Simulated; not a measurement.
# SmFe5, r2SCAN: a self-consistent calculation at fixed positions

Program: an electronic-structure code (development build), plane waves with its own PAW datasets. The cell is strained, with displaced atoms. It was generated, and needn't be a real material.

## Input

Lengths are in Å, energies in eV and positions fractional. Keys for the starting density, mixing and convergence are left out.

```yaml
crystal:
  lattice:
    - [4.953569, 0.02618, -0.020118]
    - [-2.454112, 4.270612, 0.011338]
    - [-0.016833, 0.001236, 4.140211]
  atoms:
    - { symbol: Sm, position: [0.978847, 0.999726, 0.005812] }
    - { symbol: Fe, position: [0.344461, 0.709397, 0.98851] }
    - { symbol: Fe, position: [0.672512, 0.341691, 0.005831] }
    - { symbol: Fe, position: [0.521621, 0.967518, 0.498231] }
    - { symbol: Fe, position: [0.484937, 0.491534, 0.481791] }
    - { symbol: Fe, position: [0.037542, 0.541041, 0.506727] }
kpoints:
  mp_grid: { grid: [4, 4, 4], shift: [0.0, 0.5, 0.5] }
magnetization:
  spin_polarized: false
scf:
  occupations: { method: fermi_dirac, width: 0.0248 }
  lower_state_search: standard
hamiltonian:
  pseudopotentials: { kind: paw }
  xc: r2scan
basis:
  ecutwfc: 500
```

## Result

- Free energy: -30676.8580 eV per cell, -5112.8097 eV per atom (its zero depends on the PAW datasets)
- Energy extrapolated to zero smearing: -30676.8401 eV per cell
- Valence electrons: 96
- k-points at the start of the run: 32
- Spin: not polarised

Electrons near each atom are the smooth valence density's integral over a sphere (radii in Å: Sm 1.40, Fe 1.40). The spheres may overlap, only waves up to 11 Å⁻¹ are summed, and the values aren't ionic charges.

| Atom | Electrons |
|---|---|
| Sm 1 | 13.81 |
| Fe 2 | 16.00 |
| Fe 3 | 15.77 |
| Fe 4 | 16.06 |
| Fe 5 | 15.91 |
| Fe 6 | 15.94 |

Long-wave Fourier components of the smooth valence density, as its integral over the cell times exp(-iG·r), in electrons:

| h k l | d, Å | Re | Im |
|---|---|---|---|
| 1 0 0 | 4.308 | -16.1 | -0.34 |
| 0 1 0 | 4.284 | -12.5 | 7.22 |
| 1 -1 0 | 4.269 | -16.7 | 4.61 |
| 0 0 1 | 4.140 | -2.01 | -1.04 |
| 1 0 -1 | 2.995 | 7.22 | 2.70 |
| 1 -1 -1 | 2.983 | 7.08 | -2.02 |
| 0 1 1 | 2.978 | 9.34 | -2.77 |
| 0 1 -1 | 2.976 | 12.0 | -3.61 |
| 1 0 1 | 2.975 | 9.38 | 5.33 |
| 1 -1 1 | 2.961 | 5.34 | -6.65 |
| 1 1 0 | 2.485 | 17.5 | 2.19 |
| 2 -1 0 | 2.477 | 15.8 | -0.89 |
| 1 -2 0 | 2.463 | 16.8 | 14.1 |
| 2 0 0 | 2.154 | 22.5 | -2.44 |

This state isn't known to be the ground state.
